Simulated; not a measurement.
# Tm2Co4, r2SCAN: a self-consistent calculation at fixed positions

Program: an electronic-structure code (development build), plane waves with its own PAW datasets. The cell is a known structure type with other elements put in, at an estimated volume. It was generated, and needn't be a real material.

## Input

Lengths are in Å, energies in eV and positions fractional. Keys for the starting density, mixing and convergence are left out.

```yaml
crystal:
  lattice:
    - [0.0, 3.555309, 3.555309]
    - [3.555309, 0.0, 3.555309]
    - [3.555309, 3.555309, 0.0]
  atoms:
    - { symbol: Tm, position: [0.0, 0.0, 0.0] }
    - { symbol: Tm, position: [0.25, 0.25, 0.25] }
    - { symbol: Co, position: [0.625, 0.625, 0.625] }
    - { symbol: Co, position: [0.125, 0.625, 0.625] }
    - { symbol: Co, position: [0.625, 0.625, 0.125] }
    - { symbol: Co, position: [0.625, 0.125, 0.625] }
kpoints:
  mp_grid: { grid: [5, 5, 5], shift: [0.0, 0.0, 0.0] }
magnetization:
  spin_polarized: false
scf:
  occupations: { method: fermi_dirac, width: 0.0239 }
  lower_state_search: standard
hamiltonian:
  pseudopotentials: { kind: paw }
  xc: r2scan
basis:
  ecutwfc: 500
```

## Result

- Free energy: -46368.7560 eV per cell, -7728.1260 eV per atom (its zero depends on the PAW datasets)
- Energy extrapolated to zero smearing: -46368.7174 eV per cell
- Valence electrons: 114
- k-points at the start of the run: 63 (the crystal's symmetry wasn't imposed)
- Spin: not polarised

Electrons near each atom are the smooth valence density's integral over a sphere (radii in Å: Tm 1.40, Co 1.39). The spheres may overlap, only waves up to 11 Å⁻¹ are summed, and the values aren't ionic charges.

| Atom | Electrons |
|---|---|
| Tm 1 | 20.93 |
| Tm 2 | 20.93 |
| Co 3 | 16.73 |
| Co 4 | 16.73 |
| Co 5 | 16.73 |
| Co 6 | 16.73 |

Long-wave Fourier components of the smooth valence density, as its integral over the cell times exp(-iG·r), in electrons:

| h k l | d, Å | Re | Im |
|---|---|---|---|
| 0 1 0 | 4.105 | -1.99 | 1.99 |
| 1 0 0 | 4.105 | -1.99 | 1.99 |
| 0 0 1 | 4.105 | -1.99 | 1.99 |
| 1 1 1 | 4.105 | -1.99 | -1.99 |
| 1 -1 0 | 2.514 | 28.0 | 0.00 |
| 0 1 -1 | 2.514 | 28.0 | 0.00 |
| 1 0 -1 | 2.514 | 28.0 | 0.00 |
| 1 1 2 | 2.514 | 28.0 | 0.00 |
| 1 2 1 | 2.514 | 28.0 | 0.00 |
| 2 1 1 | 2.514 | 28.0 | 0.00 |
| 1 1 -1 | 2.144 | 26.7 | -26.7 |
| 1 -1 1 | 2.144 | 26.7 | -26.7 |
| 1 -1 -1 | 2.144 | 26.7 | 26.7 |
| 2 2 1 | 2.144 | 26.7 | -26.7 |

This state isn't known to be the ground state.
